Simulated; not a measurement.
# NiTe, PBE +U: a self-consistent calculation at fixed positions

Program: an electronic-structure code (development build), plane waves with its own PAW datasets. The cell is a known structure type with other elements put in, at an estimated volume. It was generated, and needn't be a real material.

## Input

Lengths are in Å, energies in eV and positions fractional. Keys for the starting density, mixing and convergence are left out.

```yaml
crystal:
  lattice:
    - [0.0, 2.81212203, 2.81212203]
    - [2.81212203, 0.0, 2.81212203]
    - [2.81212203, 2.81212203, 0.0]
  atoms:
    - { symbol: Ni, position: [0.0, 0.0, 0.0], spin: 2.0 }
    - { symbol: Te, position: [0.5, 0.5, 0.5] }
kpoints:
  mp_grid: { grid: [6, 6, 6], shift: [0.0, 0.0, 0.0] }
magnetization:
  spin_polarized: true
scf:
  occupations: { method: gaussian, width: 0.0401 }
hamiltonian:
  pseudopotentials: { kind: paw }
  xc: pbe
  hubbard:
    projectors: all-electron-ortho-atomic
    sites: [{ species: Ni, l: d, u_eff: 2.58 }]
basis:
  ecutwfc: 420
```

## Result

- Free energy: -12818.4463 eV per cell, -6409.2232 eV per atom (its zero depends on the PAW datasets)
- Energy extrapolated to zero smearing: -12818.4458 eV per cell
- Valence electrons: 34
- k-points at the start of the run: 112 (the crystal's symmetry wasn't imposed)
- Spin: collinear
- Total spin moment of the cell: about 0.9 μB

Electrons near each atom are the smooth valence density's integral over a sphere (radii in Å: Ni 1.38, Te 1.40). The spheres may overlap, only waves up to 11 Å⁻¹ are summed, and the values aren't ionic charges. The spin moments are the program's own, from other spheres that don't overlap.

| Atom | Electrons | Spin moment, μB |
|---|---|---|
| Ni 1 | 17.20 | 0.87 |
| Te 2 | 14.06 | 0.00 |

Eigenvalues of the Hubbard occupation matrices (spin up; spin down):

- Ni 1 3d: 0.91 0.96 0.98 0.99 0.99; 0.25 0.79 0.98 0.98 0.98

Long-wave Fourier components of the smooth valence density, as the integral over the cell of the density times exp(-iG·r), in electrons:

| h k l | d, Å | Re | Im |
|---|---|---|---|
| 0 0 1 | 3.247 | 4.08 | 0.00 |
| 0 1 0 | 3.247 | 4.08 | 0.00 |
| 1 0 0 | 3.247 | 4.08 | 0.00 |
| 1 1 1 | 3.247 | 4.08 | 0.00 |
| 0 1 1 | 2.812 | 21.9 | 0.00 |
| 1 0 1 | 2.812 | 22.0 | 0.00 |
| 1 1 0 | 2.812 | 21.9 | 0.00 |
| 0 1 -1 | 1.988 | 16.4 | 0.00 |
| 1 0 -1 | 1.988 | 16.4 | 0.00 |
| 1 1 2 | 1.988 | 16.4 | 0.00 |
| 1 2 1 | 1.988 | 16.4 | 0.00 |
| 1 -1 0 | 1.988 | 16.4 | 0.00 |
| 2 1 1 | 1.988 | 16.4 | 0.00 |
| 0 1 2 | 1.696 | 4.29 | 0.00 |

This state isn't known to be the ground state.
